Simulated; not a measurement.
# Sr2Fe4, r2SCAN: a self-consistent calculation at fixed positions

Program: an electronic-structure code (development build), plane waves with its own PAW datasets. The cell is a known structure type with other elements put in, then strained and with its atoms displaced. It was generated, and needn't be a real material.

## Input

Lengths are in Å, energies in eV and positions fractional. Keys for the starting density, mixing and convergence are left out.

```yaml
crystal:
  lattice:
    - [-2.509666, 3.938651, 3.917343]
    - [4.776524, -0.059534, -0.089042]
    - [2.41256, 3.804258, -3.842725]
  atoms:
    - { symbol: Sr, position: [0.3062, 0.08505, 0.192889] }
    - { symbol: Sr, position: [0.7102, 0.950921, 0.808742] }
    - { symbol: Fe, position: [0.262007, 0.301249, 0.629544] }
    - { symbol: Fe, position: [0.915633, 0.339545, 0.217482] }
    - { symbol: Fe, position: [0.679292, 0.605989, 0.371742] }
    - { symbol: Fe, position: [0.051668, 0.684424, 0.769291] }
kpoints:
  mp_grid: { grid: [4, 5, 4], shift: [0.5, 0.0, 0.0] }
magnetization:
  spin_polarized: false
scf:
  occupations: { method: fermi_dirac, width: 0.0219 }
  lower_state_search: "off"
hamiltonian:
  pseudopotentials: { kind: paw }
  xc: r2scan
basis:
  ecutwfc: 500
```

## Result

- Free energy: -25042.8446 eV per cell, -4173.8074 eV per atom (its zero depends on the PAW datasets)
- Energy extrapolated to zero smearing: -25042.8345 eV per cell
- Valence electrons: 84
- k-points at the start of the run: 40
- Spin: not polarised

Electrons near each atom are the smooth valence density's integral over a sphere (radii in Å: Sr 1.40, Fe 1.40). The spheres may overlap, only waves up to 11 Å⁻¹ are summed, and the values aren't ionic charges.

| Atom | Electrons |
|---|---|
| Sr 1 | 8.06 |
| Sr 2 | 8.08 |
| Fe 3 | 15.29 |
| Fe 4 | 15.22 |
| Fe 5 | 15.23 |
| Fe 6 | 15.30 |

Long-wave Fourier components of the smooth valence density, as its integral over the cell times exp(-iG·r), in electrons:

| h k l | d, Å | Re | Im |
|---|---|---|---|
| 1 0 0 | 5.498 | 14.3 | 1.57 |
| 0 0 1 | 5.396 | -9.75 | 0.25 |
| 1 -1 -1 | 4.121 | -17.5 | -0.72 |
| 1 -1 0 | 4.108 | 5.54 | -6.34 |
| 0 1 1 | 4.019 | -0.66 | 8.37 |
| 0 1 0 | 3.986 | -15.5 | -4.70 |
| 1 0 1 | 3.870 | 24.8 | 6.86 |
| 1 0 -1 | 3.833 | -10.6 | -3.38 |
| 2 -1 0 | 2.866 | -27.2 | -5.90 |
| 2 -1 -1 | 2.863 | -30.1 | -3.53 |
| 1 -1 -2 | 2.804 | 8.40 | 2.32 |
| 1 -1 1 | 2.792 | -16.9 | 4.06 |
| 0 1 2 | 2.778 | -21.0 | -3.88 |
| 1 1 1 | 2.762 | -31.3 | -1.29 |

This state isn't known to be the ground state.
